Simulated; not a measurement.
# Ba4Mg8Li8Si8, r2SCAN: a self-consistent calculation at fixed positions

Program: an electronic-structure code (development build), plane waves with its own PAW datasets. The cell is a crystal's, with a point defect. It was generated, and needn't be a real material.

## Input

Lengths are in Å, energies in eV and positions fractional. Keys for the starting density, mixing and convergence are left out.

```yaml
crystal:
  lattice:
    - [4.738622, 8.159837, 0.008815]
    - [-4.50197, 8.023206, 0.136688]
    - [-2.411709, 1.394102, 8.649165]
  atoms:
    - { symbol: Ba, position: [0.98918, 0.997634, 0.004632] }
    - { symbol: Ba, position: [0.983323, 0.509078, 0.992366] }
    - { symbol: Ba, position: [0.509817, 0.989763, 0.007806] }
    - { symbol: Ba, position: [0.499356, 0.501413, 0.991825] }
    - { symbol: Mg, position: [0.439916, 0.126253, 0.59844] }
    - { symbol: Mg, position: [0.436662, 0.642164, 0.599924] }
    - { symbol: Li, position: [0.933594, 0.134001, 0.591269] }
    - { symbol: Mg, position: [0.937657, 0.639022, 0.590077] }
    - { symbol: Mg, position: [0.06561, 0.371838, 0.403905] }
    - { symbol: Mg, position: [0.050659, 0.877821, 0.405009] }
    - { symbol: Mg, position: [0.565624, 0.372799, 0.39853] }
    - { symbol: Mg, position: [0.571119, 0.851275, 0.405265] }
    - { symbol: Li, position: [0.206261, 0.080143, 0.28939] }
    - { symbol: Mg, position: [0.219593, 0.572641, 0.291905] }
    - { symbol: Li, position: [0.713792, 0.07601, 0.282584] }
    - { symbol: Li, position: [0.715132, 0.560586, 0.29658] }
    - { symbol: Li, position: [0.285757, 0.414472, 0.72088] }
    - { symbol: Li, position: [0.284775, 0.917412, 0.711548] }
    - { symbol: Li, position: [0.776656, 0.4382, 0.717044] }
    - { symbol: Li, position: [0.783308, 0.928056, 0.708312] }
    - { symbol: Si, position: [0.376788, 0.252458, 0.271283] }
    - { symbol: Si, position: [0.37958, 0.748036, 0.264108] }
    - { symbol: Si, position: [0.886397, 0.230895, 0.273151] }
    - { symbol: Si, position: [0.882975, 0.740901, 0.28289] }
    - { symbol: Si, position: [0.123839, 0.250245, 0.736531] }
    - { symbol: Si, position: [0.136139, 0.74534, 0.732177] }
    - { symbol: Si, position: [0.619266, 0.262718, 0.725816] }
    - { symbol: Si, position: [0.628283, 0.754845, 0.731504] }
kpoints:
  mp_grid: { grid: [3, 3, 2], shift: [0.0, 0.0, 0.5] }
magnetization:
  spin_polarized: false
scf:
  occupations: { method: fermi_dirac }
  lower_state_search: "off"
hamiltonian:
  pseudopotentials: { kind: paw }
  xc: r2scan
basis:
  ecutwfc: 500
```

## Result

- Free energy: -46031.5514 eV per cell, -1643.9840 eV per atom (its zero depends on the PAW datasets)
- Energy extrapolated to zero smearing: -46031.4891 eV per cell
- Valence electrons: 176
- k-points at the start of the run: 9
- Spin: not polarised

Electrons near each atom are the smooth valence density's integral over a sphere (radii in Å: Ba 1.40, Mg 1.40, Li 1.40, Si 1.40). The spheres may overlap, only waves up to 11 Å⁻¹ are summed, and the values aren't ionic charges.

| Atom | Electrons |
|---|---|
| Ba 1 | 7.36 |
| Ba 2 | 7.36 |
| Ba 3 | 7.36 |
| Ba 4 | 7.37 |
| Mg 5 | 8.89 |
| Mg 6 | 8.92 |
| Li 7 | 2.61 |
| Mg 8 | 8.94 |
| Mg 9 | 8.91 |
| Mg 10 | 8.95 |
| Mg 11 | 8.92 |
| Mg 12 | 8.89 |
| Li 13 | 2.72 |
| Mg 14 | 9.03 |
| Li 15 | 2.75 |
| Li 16 | 2.73 |
| Li 17 | 2.78 |
| Li 18 | 2.74 |
| Li 19 | 2.74 |
| Li 20 | 2.71 |
| Si 21 | 3.20 |
| Si 22 | 3.20 |
| Si 23 | 3.20 |
| Si 24 | 3.28 |
| Si 25 | 3.11 |
| Si 26 | 3.16 |
| Si 27 | 3.15 |
| Si 28 | 3.22 |

Long-wave Fourier components of the smooth valence density, as its integral over the cell times exp(-iG·r), in electrons:

| h k l | d, Å | Re | Im |
|---|---|---|---|
| 0 0 1 | 8.601 | -33.0 | -9.91 |
| 1 0 0 | 8.007 | -4.56 | -6.25 |
| 1 1 0 | 7.967 | -3.65 | 8.70 |
| 0 1 0 | 7.500 | -10.5 | 9.94 |
| 0 1 1 | 6.852 | 4.11 | -2.53 |
| 1 0 -1 | 6.433 | 7.27 | 9.40 |
| 1 1 1 | 6.425 | 9.45 | -8.79 |
| 1 0 1 | 5.418 | -0.25 | -1.84 |
| 1 1 -1 | 5.398 | -0.11 | 2.02 |
| 0 1 -1 | 4.921 | 5.22 | -7.70 |
| 2 1 0 | 4.718 | -0.04 | 1.79 |
| 1 -1 -1 | 4.492 | -6.96 | 2.38 |
| 1 2 1 | 4.475 | -7.57 | -0.53 |
| 1 -1 0 | 4.428 | -3.29 | 0.52 |

This state isn't known to be the ground state.
